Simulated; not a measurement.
# H2Cl2, PBE: a self-consistent calculation at fixed positions

Program: an electronic-structure code (development build), plane waves with its own PAW datasets. The cell is a known structure type with other elements put in, at an estimated volume. It was generated, and needn't be a real material.

## Input

Lengths are in Å, energies in eV and positions fractional. Keys for the starting density, mixing and convergence are left out.

```yaml
crystal:
  lattice:
    - [-2.590482, 0.0, 2.914292]
    - [0.0, -5.346678, 0.0]
    - [2.590482, 0.0, 2.914292]
  atoms:
    - { symbol: H, position: [0.925, 0.821, 0.075] }
    - { symbol: H, position: [0.075, 0.321, 0.925] }
    - { symbol: Cl, position: [0.75, 0.0, 0.25] }
    - { symbol: Cl, position: [0.25, 0.5, 0.75] }
kpoints:
  mp_grid: { grid: [5, 4, 5], shift: [0.0, 0.0, 0.0] }
magnetization:
  spin_polarized: false
scf:
  occupations: { method: fermi_dirac }
  lower_state_search: "off"
hamiltonian:
  pseudopotentials: { kind: paw }
  xc: pbe
basis:
  ecutwfc: 420
```

## Result

- Free energy: -2192.7149 eV per cell, -548.1787 eV per atom (its zero depends on the PAW datasets)
- Energy extrapolated to zero smearing: -2192.7149 eV per cell
- Valence electrons: 16
- k-points at the start of the run: 27
- Spin: not polarised

Electrons near each atom are the smooth valence density's integral over a sphere (radii in Å: H 0.66, Cl 1.28). The spheres may overlap, only waves up to 11 Å⁻¹ are summed, and the values aren't ionic charges.

| Atom | Electrons |
|---|---|
| H 1 | 0.72 |
| H 2 | 0.72 |
| Cl 3 | 6.31 |
| Cl 4 | 6.31 |

Long-wave Fourier components of the smooth valence density, as its integral over the cell times exp(-iG·r), in electrons:

| h k l | d, Å | Re | Im |
|---|---|---|---|
| 0 0 1 | 3.872 | 1.20 | 0.00 |
| 1 0 0 | 3.872 | 1.20 | 0.00 |
| 0 1 1 | 3.136 | 0.52 | -7.64 |
| 0 1 -1 | 3.136 | -0.52 | 7.64 |
| 1 1 0 | 3.136 | -0.52 | 7.64 |
| 1 -1 0 | 3.136 | 0.52 | 7.64 |
| 1 0 1 | 2.914 | 7.54 | 0.00 |
| 0 2 0 | 2.673 | 5.33 | 0.90 |
| 1 0 -1 | 2.591 | -5.02 | 0.00 |
| 1 1 -1 | 2.331 | -0.48 | 0.44 |
| 1 -1 -1 | 2.331 | 0.48 | 0.44 |
| 0 2 1 | 2.200 | -0.39 | 0.44 |
| 0 2 -1 | 2.200 | -0.39 | 0.44 |
| 1 2 0 | 2.200 | -0.39 | 0.44 |

This state isn't known to be the ground state.
